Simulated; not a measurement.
# O6Bi6Te, RPBE: a self-consistent calculation at fixed positions

Program: an electronic-structure code (development build), plane waves with its own PAW datasets. The cell is a known structure type with other elements put in, then strained and with its atoms displaced. It was generated, and needn't be a real material.

## Input

Lengths are in Å, energies in eV and positions fractional. Keys for the starting density, mixing and convergence are left out.

```yaml
crystal:
  lattice:
    - [4.968342, 2.817813, 3.286356]
    - [-4.989863, 2.833095, 3.305857]
    - [0.002474, -5.559685, 3.215231]
  atoms:
    - { symbol: O, position: [0.300732, 0.953333, 0.129714] }
    - { symbol: O, position: [0.112498, 0.293325, 0.949917] }
    - { symbol: O, position: [0.941071, 0.13602, 0.283015] }
    - { symbol: O, position: [0.729387, 0.030072, 0.898792] }
    - { symbol: O, position: [0.86034, 0.71445, 0.061157] }
    - { symbol: O, position: [0.037068, 0.898493, 0.717158] }
    - { symbol: Bi, position: [0.134, 0.289461, 0.553622] }
    - { symbol: Bi, position: [0.561942, 0.152008, 0.284287] }
    - { symbol: Bi, position: [0.294218, 0.553462, 0.130614] }
    - { symbol: Bi, position: [0.826076, 0.732995, 0.45292] }
    - { symbol: Bi, position: [0.431973, 0.863979, 0.735204] }
    - { symbol: Bi, position: [0.738347, 0.434357, 0.859801] }
    - { symbol: Te, position: [0.005427, 0.020448, 0.996336] }
kpoints:
  mp_grid: { grid: [3, 3, 3], shift: [0.0, 0.5, 0.0] }
magnetization:
  spin_polarized: false
scf:
  occupations: { method: fermi_dirac, width: 0.0461 }
  lower_state_search: "off"
hamiltonian:
  pseudopotentials: { kind: paw }
  xc: rpbe
total_charge: -2
basis:
  ecutwfc: 420
```

## Result

- Free energy: -84844.9117 eV per cell, -6526.5317 eV per atom (its zero depends on the PAW datasets)
- Energy extrapolated to zero smearing: -84844.8929 eV per cell
- Valence electrons: 144
- k-points at the start of the run: 14
- Spin: not polarised

Electrons near each atom are the smooth valence density's integral over a sphere (radii in Å: O 0.95, Bi 1.40, Te 1.40). The spheres may overlap, only waves up to 11 Å⁻¹ are summed, and the values aren't ionic charges.

| Atom | Electrons |
|---|---|
| O 1 | 5.68 |
| O 2 | 5.81 |
| O 3 | 5.75 |
| O 4 | 5.81 |
| O 5 | 5.65 |
| O 6 | 5.78 |
| Bi 7 | 12.87 |
| Bi 8 | 12.86 |
| Bi 9 | 12.86 |
| Bi 10 | 12.83 |
| Bi 11 | 12.78 |
| Bi 12 | 12.83 |
| Te 13 | 15.01 |

Long-wave Fourier components of the smooth valence density, as its integral over the cell times exp(-iG·r), in electrons:

| h k l | d, Å | Re | Im |
|---|---|---|---|
| 0 1 0 | 6.497 | 17.6 | -3.33 |
| 1 0 0 | 6.465 | 16.4 | 3.02 |
| 0 0 1 | 6.314 | 19.0 | 0.41 |
| 1 -1 0 | 4.979 | 10.0 | 5.83 |
| 0 1 -1 | 4.880 | 10.0 | -1.42 |
| 1 0 -1 | 4.868 | 7.40 | -5.45 |
| 1 1 0 | 4.268 | -1.36 | -4.34 |
| 0 1 1 | 4.242 | -1.88 | 0.01 |
| 1 0 1 | 4.232 | 1.09 | 2.13 |
| 1 -1 -1 | 3.910 | -1.76 | 2.59 |
| 1 -1 1 | 3.909 | -0.81 | 0.40 |
| 1 1 -1 | 3.881 | 0.89 | -1.63 |
| 1 1 1 | 3.269 | 43.4 | -2.06 |
| 0 2 0 | 3.248 | 2.89 | 2.18 |

This state isn't known to be the ground state.
